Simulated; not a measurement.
# Hf2Co4Sn2, a composed functional: a self-consistent calculation at fixed positions

Program: an electronic-structure code (development build), plane waves with its own PAW datasets. The cell is strained, with displaced atoms. It was generated, and needn't be a real material.

## Input

Lengths are in Å, energies in eV and positions fractional. Keys for the starting density, mixing and convergence are left out.

```yaml
crystal:
  lattice:
    - [-3.040057, -0.032859, 3.071471]
    - [3.041015, -0.00983, 3.072428]
    - [0.023029, 6.071674, -0.042689]
  atoms:
    - { symbol: Hf, position: [0.008048, 0.000975, 0.995588] }
    - { symbol: Hf, position: [0.501424, 0.504602, 0.503938] }
    - { symbol: Co, position: [0.989296, 0.513436, 0.246878] }
    - { symbol: Co, position: [0.507554, 0.003538, 0.747143] }
    - { symbol: Co, position: [0.991518, 0.498623, 0.750513] }
    - { symbol: Co, position: [0.510149, 0.990597, 0.250583] }
    - { symbol: Sn, position: [0.001921, 0.996196, 0.504387] }
    - { symbol: Sn, position: [0.503096, 0.502625, 0.008797] }
kpoints:
  mp_grid: { grid: [4, 4, 3], shift: [0.0, 0.0, 0.0] }
magnetization:
  spin_polarized: false
scf:
  occupations: { method: fermi_dirac, width: 0.0459 }
  lower_state_search: "off"
hamiltonian:
  pseudopotentials: { kind: paw }
  xc: { exchange: pbe, correlation: lyp }
basis:
  ecutwfc: 420
```

## Result

- Free energy: -63967.1613 eV per cell, -7995.8952 eV per atom (its zero depends on the PAW datasets)
- Energy extrapolated to zero smearing: -63967.1267 eV per cell
- Valence electrons: 148
- k-points at the start of the run: 26
- Spin: not polarised

Electrons near each atom are the smooth valence density's integral over a sphere (radii in Å: Hf 1.40, Co 1.39, Sn 1.40). The spheres may overlap, only waves up to 11 Å⁻¹ are summed, and the values aren't ionic charges.

| Atom | Electrons |
|---|---|
| Hf 1 | 24.37 |
| Hf 2 | 24.37 |
| Co 3 | 17.03 |
| Co 4 | 17.04 |
| Co 5 | 17.04 |
| Co 6 | 17.03 |
| Sn 7 | 12.75 |
| Sn 8 | 12.75 |

Long-wave Fourier components of the smooth valence density, as the integral over the cell of the density times exp(-iG·r), in electrons:

| h k l | d, Å | Re | Im |
|---|---|---|---|
| 0 0 1 | 6.071 | 0.00 | 0.89 |
| 0 1 0 | 4.323 | 0.03 | 2.57 |
| 1 0 0 | 4.321 | -0.03 | 2.61 |
| 1 0 -1 | 3.546 | 20.0 | -1.68 |
| 0 1 -1 | 3.529 | 16.8 | -1.51 |
| 0 1 1 | 3.514 | 21.5 | 0.08 |
| 1 0 1 | 3.495 | 20.8 | -0.02 |
| 1 1 0 | 3.072 | 0.71 | -1.51 |
| 1 -1 0 | 3.041 | 0.80 | -1.38 |
| 0 0 2 | 3.035 | 0.46 | -2.06 |
| 1 1 -1 | 2.756 | -0.24 | -1.37 |
| 1 -1 -1 | 2.727 | 0.06 | -1.28 |
| 1 1 1 | 2.726 | 0.15 | 0.03 |
| 1 -1 1 | 2.710 | -0.12 | -0.42 |

This state isn't known to be the ground state. Spin polarisation was switched off, and a magnetic state may lie much lower.
